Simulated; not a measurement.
# P8Pa6, r2SCAN: a self-consistent calculation at fixed positions

Program: an electronic-structure code (development build), plane waves with its own PAW datasets. The cell is strained, with displaced atoms. It was generated, and needn't be a real material.

## Input

Lengths are in Å, energies in eV and positions fractional. Keys for the starting density, mixing and convergence are left out.

```yaml
crystal:
  lattice:
    - [-4.236938, 4.317805, 4.472902]
    - [4.171207, -4.036216, 4.125582]
    - [4.224226, 4.023504, -4.191313]
  atoms:
    - { symbol: P, position: [0.189551, 0.195452, 0.231779] }
    - { symbol: P, position: [0.815975, 0.487172, 0.981012] }
    - { symbol: P, position: [0.501067, 0.022364, 0.348757] }
    - { symbol: P, position: [0.003683, 0.804339, 0.449331] }
    - { symbol: P, position: [0.373331, 0.519983, 0.054332] }
    - { symbol: P, position: [0.617705, 0.630432, 0.672221] }
    - { symbol: P, position: [0.012724, 0.310508, 0.526436] }
    - { symbol: P, position: [0.513981, 0.00683, 0.87665] }
    - { symbol: Pa, position: [0.24582, 0.619971, 0.365638] }
    - { symbol: Pa, position: [0.366122, 0.280588, 0.610437] }
    - { symbol: Pa, position: [0.757926, 0.895957, 0.124586] }
    - { symbol: Pa, position: [0.113558, 0.744547, 0.848673] }
    - { symbol: Pa, position: [0.611956, 0.365757, 0.219322] }
    - { symbol: Pa, position: [0.911808, 0.133102, 0.777552] }
kpoints:
  mp_grid: { grid: [3, 3, 3], shift: [0.5, 0.0, 0.0] }
magnetization:
  spin_polarized: false
scf:
  occupations: { method: fermi_dirac }
  lower_state_search: "off"
hamiltonian:
  pseudopotentials: { kind: paw }
  xc: r2scan
basis:
  ecutwfc: 500
```

## Result

- Free energy: -88032.3333 eV per cell, -6288.0238 eV per atom (its zero depends on the PAW datasets)
- Energy extrapolated to zero smearing: -88032.0237 eV per cell
- Valence electrons: 118
- k-points at the start of the run: 14
- Spin: not polarised

Electrons near each atom are the smooth valence density's integral over a sphere (radii in Å: P 1.39, Pa 1.40). The spheres may overlap, only waves up to 11 Å⁻¹ are summed, and the values aren't ionic charges.

| Atom | Electrons |
|---|---|
| P 1 | 5.09 |
| P 2 | 4.65 |
| P 3 | 4.58 |
| P 4 | 4.74 |
| P 5 | 4.84 |
| P 6 | 4.94 |
| P 7 | 4.88 |
| P 8 | 4.85 |
| Pa 9 | 9.73 |
| Pa 10 | 10.07 |
| Pa 11 | 9.75 |
| Pa 12 | 9.58 |
| Pa 13 | 9.78 |
| Pa 14 | 9.61 |

Long-wave Fourier components of the smooth valence density, as the integral over the cell of the density times exp(-iG·r), in electrons:

| h k l | d, Å | Re | Im |
|---|---|---|---|
| 1 0 0 | 6.186 | -0.23 | -2.57 |
| 1 0 -1 | 6.048 | -1.19 | 3.63 |
| 0 1 0 | 5.956 | -3.07 | -3.18 |
| 1 -1 0 | 5.919 | 3.87 | 1.89 |
| 0 0 1 | 5.905 | 1.23 | -2.32 |
| 0 1 -1 | 5.788 | 3.14 | 1.55 |
| 1 1 -1 | 4.292 | -2.89 | -1.87 |
| 1 -1 -1 | 4.197 | -1.58 | -0.50 |
| 1 -1 1 | 4.164 | -2.43 | 0.22 |
| 2 0 -1 | 3.574 | 3.57 | -14.4 |
| 1 1 0 | 3.533 | 6.63 | 14.1 |
| 2 -1 0 | 3.510 | -4.35 | 11.0 |
| 2 -1 -1 | 3.494 | -3.49 | 14.8 |
| 1 0 1 | 3.486 | 2.78 | 18.9 |

This state isn't known to be the ground state.
